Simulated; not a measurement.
# Mg3Pt, PBE: a self-consistent calculation at fixed positions

Program: an electronic-structure code (development build), plane waves with its own PAW datasets. The cell is a known structure type with other elements put in, at an estimated volume. It was generated, and needn't be a real material.

## Input

Lengths are in Å, energies in eV and positions fractional. Keys for the starting density, mixing and convergence are left out.

```yaml
crystal:
  lattice:
    - [4.236901, 0.0, 0.0]
    - [0.0, 4.236901, 0.0]
    - [0.0, 0.0, 4.236901]
  atoms:
    - { symbol: Mg, position: [0.0, 0.5, 0.5] }
    - { symbol: Mg, position: [0.5, 0.0, 0.5] }
    - { symbol: Mg, position: [0.5, 0.5, 0.0] }
    - { symbol: Pt, position: [0.0, 0.0, 0.0] }
kpoints:
  mp_grid: { grid: [4, 4, 4], shift: [0.5, 0.5, 0.5] }
magnetization:
  spin_polarized: false
scf:
  occupations: { method: fermi_dirac }
  lower_state_search: "off"
hamiltonian:
  pseudopotentials: { kind: paw }
  xc: pbe
basis:
  ecutwfc: 420
```

## Result

- Free energy: -18296.1997 eV per cell, -4574.0499 eV per atom (its zero depends on the PAW datasets)
- Energy extrapolated to zero smearing: -18296.1470 eV per cell
- Valence electrons: 48
- k-points at the start of the run: 4
- Spin: not polarised

Electrons near each atom are the smooth valence density's integral over a sphere (radii in Å: Mg 1.40, Pt 1.40). The spheres may overlap, only waves up to 11 Å⁻¹ are summed, and the values aren't ionic charges.

| Atom | Electrons |
|---|---|
| Mg 1 | 8.97 |
| Mg 2 | 8.97 |
| Mg 3 | 8.97 |
| Pt 4 | 16.83 |

Long-wave Fourier components of the smooth valence density, as its integral over the cell times exp(-iG·r), in electrons:

| h k l | d, Å | Re | Im |
|---|---|---|---|
| 0 0 1 | 4.237 | 5.81 | 0.00 |
| 0 1 0 | 4.237 | 5.81 | 0.00 |
| 1 0 0 | 4.237 | 5.81 | 0.00 |
| 0 1 1 | 2.996 | 3.76 | 0.00 |
| 0 1 -1 | 2.996 | 3.76 | 0.00 |
| 1 0 1 | 2.996 | 3.76 | 0.00 |
| 1 0 -1 | 2.996 | 3.76 | 0.00 |
| 1 1 0 | 2.996 | 3.76 | 0.00 |
| 1 -1 0 | 2.996 | 3.76 | 0.00 |
| 1 1 1 | 2.446 | 27.8 | 0.00 |
| 1 1 -1 | 2.446 | 27.8 | 0.00 |
| 1 -1 1 | 2.446 | 27.8 | 0.00 |
| 1 -1 -1 | 2.446 | 27.8 | 0.00 |
| 0 0 2 | 2.119 | 24.8 | 0.00 |

This state isn't known to be the ground state.
